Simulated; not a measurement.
# Zn12, PBE: a self-consistent calculation at fixed positions

Program: an electronic-structure code (development build), plane waves with its own PAW datasets. The cell is a known structure type with other elements put in, then strained and with its atoms displaced. It was generated, and needn't be a real material.

## Input

Lengths are in Å, energies in eV and positions fractional. Keys for the starting density, mixing and convergence are left out.

```yaml
crystal:
  lattice:
    - [2.61308, 4.532484, 0.012731]
    - [-2.630029, 4.542269, 0.029125]
    - [-0.026995, 0.03979, 8.648991]
  atoms:
    - { symbol: Zn, position: [0.349506, 0.355174, 0.08023] }
    - { symbol: Zn, position: [0.63817, 0.707019, 0.552326] }
    - { symbol: Zn, position: [0.335632, 0.355348, 0.440237] }
    - { symbol: Zn, position: [0.682591, 0.616699, 0.93405] }
    - { symbol: Zn, position: [0.980098, 0.031049, 0.00933] }
    - { symbol: Zn, position: [0.015893, 0.999442, 0.504372] }
    - { symbol: Zn, position: [0.338009, 0.781938, 0.260579] }
    - { symbol: Zn, position: [0.202176, 0.143958, 0.761282] }
    - { symbol: Zn, position: [0.780326, 0.353632, 0.246769] }
    - { symbol: Zn, position: [0.679109, 0.116853, 0.734412] }
    - { symbol: Zn, position: [0.803506, 0.883815, 0.214217] }
    - { symbol: Zn, position: [0.151208, 0.698678, 0.72463] }
kpoints:
  mp_grid: { grid: [4, 4, 2], shift: [0.0, 0.5, 0.0] }
magnetization:
  spin_polarized: false
scf:
  occupations: { method: fermi_dirac }
  lower_state_search: "off"
hamiltonian:
  pseudopotentials: { kind: paw }
  xc: pbe
basis:
  ecutwfc: 420
```

## Result

- Free energy: -39825.7923 eV per cell, -3318.8160 eV per atom (its zero depends on the PAW datasets)
- Energy extrapolated to zero smearing: -39825.7198 eV per cell
- Valence electrons: 144
- k-points at the start of the run: 16
- Spin: not polarised

Electrons near each atom are the smooth valence density's integral over a sphere (radii in Å: Zn 1.40). The spheres may overlap, only waves up to 11 Å⁻¹ are summed, and the values aren't ionic charges.

| Atom | Electrons |
|---|---|
| Zn 1 | 11.05 |
| Zn 2 | 10.99 |
| Zn 3 | 11.00 |
| Zn 4 | 10.98 |
| Zn 5 | 11.34 |
| Zn 6 | 11.33 |
| Zn 7 | 11.37 |
| Zn 8 | 11.27 |
| Zn 9 | 11.39 |
| Zn 10 | 11.32 |
| Zn 11 | 11.34 |
| Zn 12 | 11.32 |

Long-wave Fourier components of the smooth valence density, as its integral over the cell times exp(-iG·r), in electrons:

| h k l | d, Å | Re | Im |
|---|---|---|---|
| 0 0 1 | 8.649 | -1.09 | -1.68 |
| 0 1 0 | 4.547 | 11.3 | 2.10 |
| 1 1 0 | 4.537 | 18.1 | 3.88 |
| 1 0 0 | 4.532 | 2.74 | 2.41 |
| 0 0 2 | 4.324 | -10.8 | -9.13 |
| 0 1 1 | 4.041 | -1.61 | 2.93 |
| 1 1 1 | 4.033 | 0.54 | -8.97 |
| 1 0 -1 | 4.016 | -3.12 | 1.60 |
| 1 0 1 | 4.013 | 8.49 | 11.7 |
| 0 1 -1 | 4.008 | -3.21 | -13.1 |
| 1 1 -1 | 4.003 | 0.67 | 6.36 |
| 0 1 2 | 3.149 | -4.05 | -7.82 |
| 1 1 2 | 3.145 | 8.50 | -6.24 |
| 1 0 -2 | 3.130 | -1.79 | 2.10 |

This state isn't known to be the ground state.
